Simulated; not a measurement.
# N4C4Na4S4, PBEsol: a self-consistent calculation at fixed positions

Program: an electronic-structure code (development build), plane waves with its own PAW datasets. The cell matches entry 2106749 of the Crystallography Open Database, at 1.045 times its volume per atom.

## Input

Lengths are in Å, energies in eV and positions fractional. Keys for the starting density, mixing and convergence are left out.

```yaml
crystal:
  lattice:
    - [4.094409, 0.0, 0.0]
    - [0.0, 5.683466, 0.0]
    - [0.0, 0.0, 13.471467]
  atoms:
    - { symbol: "N", position: [0.25, 0.70826, 0.06412] }
    - { symbol: "N", position: [0.25, 0.79174, 0.56412] }
    - { symbol: "N", position: [0.75, 0.29174, 0.93588] }
    - { symbol: "N", position: [0.75, 0.20826, 0.43588] }
    - { symbol: C, position: [0.25, 0.88101, 0.11421] }
    - { symbol: C, position: [0.25, 0.61899, 0.61421] }
    - { symbol: C, position: [0.75, 0.11899, 0.88579] }
    - { symbol: C, position: [0.75, 0.38101, 0.38579] }
    - { symbol: Na, position: [0.25, 0.93949, 0.39263] }
    - { symbol: Na, position: [0.25, 0.56051, 0.89263] }
    - { symbol: Na, position: [0.75, 0.06051, 0.60737] }
    - { symbol: Na, position: [0.75, 0.43949, 0.10737] }
    - { symbol: S, position: [0.25, 0.12013, 0.18592] }
    - { symbol: S, position: [0.25, 0.37987, 0.68592] }
    - { symbol: S, position: [0.75, 0.87987, 0.81408] }
    - { symbol: S, position: [0.75, 0.62013, 0.31408] }
kpoints:
  mp_grid: { grid: [5, 3, 2], shift: [0.0, 0.0, 0.5] }
magnetization:
  spin_polarized: false
scf:
  occupations: { method: gaussian, width: 0.0633 }
  lower_state_search: "off"
hamiltonian:
  pseudopotentials: { kind: paw }
  xc: pbesol
basis:
  ecutwfc: 420
```

## Result

- Free energy: -11948.8258 eV per cell, -746.8016 eV per atom (its zero depends on the PAW datasets)
- Energy extrapolated to zero smearing: -11948.8258 eV per cell
- Valence electrons: 96
- k-points at the start of the run: 6
- Spin: not polarised

Electrons near each atom are the smooth valence density's integral over a sphere (radii in Å: N 1.02, C 1.06, Na 1.40, S 1.32). The spheres may overlap, only waves up to 11 Å⁻¹ are summed, and the values aren't ionic charges.

| Atom | Electrons |
|---|---|
| N 1 | 5.26 |
| N 2 | 5.26 |
| N 3 | 5.26 |
| N 4 | 5.26 |
| C 5 | 4.72 |
| C 6 | 4.72 |
| C 7 | 4.72 |
| C 8 | 4.72 |
| Na 9 | 8.24 |
| Na 10 | 8.24 |
| Na 11 | 8.24 |
| Na 12 | 8.24 |
| S 13 | 5.59 |
| S 14 | 5.59 |
| S 15 | 5.59 |
| S 16 | 5.59 |

Long-wave Fourier components of the smooth valence density, as its integral over the cell times exp(-iG·r), in electrons:

| h k l | d, Å | Re | Im |
|---|---|---|---|
| 0 0 2 | 6.736 | 7.94 | 0.00 |
| 0 1 1 | 5.237 | -14.7 | 0.00 |
| 0 1 -1 | 5.237 | -14.7 | 0.00 |
| 0 1 2 | 4.344 | 0.53 | 0.00 |
| 0 1 -2 | 4.344 | -0.53 | 0.00 |
| 0 1 3 | 3.523 | -3.12 | 0.00 |
| 0 1 -3 | 3.523 | -3.12 | 0.00 |
| 1 0 2 | 3.499 | -2.93 | 0.00 |
| 1 0 -2 | 3.499 | 2.93 | 0.00 |
| 0 0 4 | 3.368 | -35.5 | 0.00 |
| 1 1 0 | 3.322 | 22.9 | 0.00 |
| 1 -1 0 | 3.322 | -22.9 | 0.00 |
| 1 1 1 | 3.225 | -26.7 | 0.00 |
| 1 1 -1 | 3.225 | 26.7 | 0.00 |

This state isn't known to be the ground state.
